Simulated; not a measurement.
# Br4TmCl2, PBE: a self-consistent calculation at fixed positions

Program: an electronic-structure code (development build), plane waves with its own PAW datasets. The cell is a known structure type with other elements put in, at an estimated volume. It was generated, and needn't be a real material.

## Input

Lengths are in Å, energies in eV and positions fractional. Keys for the starting density, mixing and convergence are left out.

```yaml
crystal:
  lattice:
    - [0.0, 5.263001, 0.0]
    - [5.263001, 0.0, 0.0]
    - [2.631501, 2.631501, -8.349033]
  atoms:
    - { symbol: Br, position: [0.1586, 0.1586, 0.6828] }
    - { symbol: Br, position: [0.8414, 0.8414, 0.3172] }
    - { symbol: Tm, position: [0.0, 0.0, 0.0] }
    - { symbol: Cl, position: [0.3554, 0.3554, 0.2892] }
    - { symbol: Cl, position: [0.6446, 0.6446, 0.7108] }
    - { symbol: Br, position: [0.0, 0.5, 0.0] }
    - { symbol: Br, position: [0.5, 0.0, 0.0] }
kpoints:
  mp_grid: { grid: [4, 4, 2], shift: [0.5, 0.5, 0.0] }
magnetization:
  spin_polarized: false
scf:
  occupations: { method: fermi_dirac, width: 0.1285 }
  lower_state_search: "off"
hamiltonian:
  pseudopotentials: { kind: paw }
  xc: pbe
basis:
  ecutwfc: 420
```

## Result

- Free energy: -26206.3710 eV per cell, -3743.7673 eV per atom (its zero depends on the PAW datasets)
- Energy extrapolated to zero smearing: -26205.8326 eV per cell
- Valence electrons: 65
- k-points at the start of the run: 12
- Spin: not polarised

Electrons near each atom are the smooth valence density's integral over a sphere (radii in Å: Br 1.40, Tm 1.40, Cl 1.28). The spheres may overlap, only waves up to 11 Å⁻¹ are summed, and the values aren't ionic charges.

| Atom | Electrons |
|---|---|
| Br 1 | 5.89 |
| Br 2 | 5.89 |
| Tm 3 | 21.01 |
| Cl 4 | 5.91 |
| Cl 5 | 5.91 |
| Br 6 | 6.12 |
| Br 7 | 6.12 |

Long-wave Fourier components of the smooth valence density, as its integral over the cell times exp(-iG·r), in electrons:

| h k l | d, Å | Re | Im |
|---|---|---|---|
| 0 0 1 | 8.349 | 25.6 | 0.00 |
| 0 1 0 | 5.020 | 18.1 | 0.00 |
| 0 1 1 | 5.020 | 18.1 | 0.00 |
| 1 0 0 | 5.020 | 18.1 | 0.00 |
| 1 0 1 | 5.020 | 18.1 | 0.00 |
| 0 0 2 | 4.175 | 12.5 | 0.00 |
| 0 1 2 | 3.824 | 18.1 | 0.00 |
| 0 1 -1 | 3.824 | 18.1 | 0.00 |
| 1 0 2 | 3.824 | 18.1 | 0.00 |
| 1 0 -1 | 3.824 | 18.1 | 0.00 |
| 1 -1 0 | 3.721 | 26.2 | 0.00 |
| 1 1 1 | 3.721 | 26.2 | 0.00 |
| 1 1 0 | 3.399 | 5.14 | 0.00 |
| 1 -1 1 | 3.399 | 5.14 | 0.00 |

This state isn't known to be the ground state.
